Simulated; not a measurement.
# Pt4Gd2, r2SCAN +U: a self-consistent calculation at fixed positions

Program: an electronic-structure code (development build), plane waves with its own PAW datasets. The cell matches entry 1522996 of the Crystallography Open Database, at 1.050 times its volume per atom.

## Input

Lengths are in Å, energies in eV and positions fractional. Keys for the starting density, mixing and convergence are left out.

```yaml
crystal:
  lattice:
    - [0.0, 3.87917411, 3.87917411]
    - [3.87917411, 0.0, 3.87917411]
    - [3.87917411, 3.87917411, 0.0]
  atoms:
    - { symbol: Pt, position: [0.625, 0.625, 0.625] }
    - { symbol: Pt, position: [0.125, 0.625, 0.625] }
    - { symbol: Pt, position: [0.625, 0.625, 0.125] }
    - { symbol: Pt, position: [0.625, 0.125, 0.625] }
    - { symbol: Gd, position: [0.0, 0.0, 0.0], spin: 7.0 }
    - { symbol: Gd, position: [0.25, 0.25, 0.25], spin: 7.0 }
  symmetry: { detect: false, time_reversal: true }
kpoints:
  mp_grid: { grid: [4, 4, 4], shift: [0.0, 0.0, 0.0] }
magnetization:
  spin_polarized: true
scf:
  occupations: { method: gaussian, width: 0.0106 }
  lower_state_search: "off"
hamiltonian:
  pseudopotentials: { kind: paw }
  xc: r2scan
  hubbard:
    projectors: all-electron-ortho-atomic
    sites: [{ species: Gd, l: f, u: 3.58, j: 0.41 }]
basis:
  ecutwfc: 500
```

## Result

- Free energy: -68846.3164 eV per cell, -11474.3861 eV per atom (its zero depends on the PAW datasets)
- Energy extrapolated to zero smearing: -68846.3163 eV per cell
- Valence electrons: 108
- k-points at the start of the run: 36
- Spin: collinear
- Total spin moment of the cell: about 14.4 μB

Electrons near each atom are the smooth valence density's integral over a sphere (radii in Å: Pt 1.40, Gd 1.40). The spheres may overlap, only waves up to 11 Å⁻¹ are summed, and the values aren't ionic charges. The spin moments are the program's own, from other spheres that don't overlap.

| Atom | Electrons | Spin moment, μB |
|---|---|---|
| Pt 1 | 17.08 | -0.08 |
| Pt 2 | 17.08 | -0.08 |
| Pt 3 | 17.08 | -0.08 |
| Pt 4 | 17.08 | -0.08 |
| Gd 5 | 15.66 | 7.19 |
| Gd 6 | 15.66 | 7.19 |

Long-wave Fourier components of the smooth valence density, as its integral over the cell times exp(-iG·r), in electrons:

| h k l | d, Å | Re | Im |
|---|---|---|---|
| 0 0 1 | 4.479 | -6.63 | 6.63 |
| 0 1 0 | 4.479 | -6.63 | 6.63 |
| 1 0 0 | 4.479 | -6.63 | 6.63 |
| 1 1 1 | 4.479 | -6.63 | -6.63 |
| 0 1 -1 | 2.743 | 18.9 | 0.00 |
| 1 0 -1 | 2.743 | 18.9 | 0.00 |
| 1 1 2 | 2.743 | 18.9 | 0.00 |
| 1 2 1 | 2.743 | 18.9 | 0.00 |
| 1 -1 0 | 2.743 | 18.9 | 0.00 |
| 2 1 1 | 2.743 | 18.9 | 0.00 |
| 0 1 2 | 2.339 | 19.6 | 19.6 |
| 0 2 1 | 2.339 | 19.6 | 19.6 |
| 1 0 2 | 2.339 | 19.6 | 19.6 |
| 1 1 -1 | 2.339 | 19.6 | -19.6 |

This state isn't known to be the ground state.
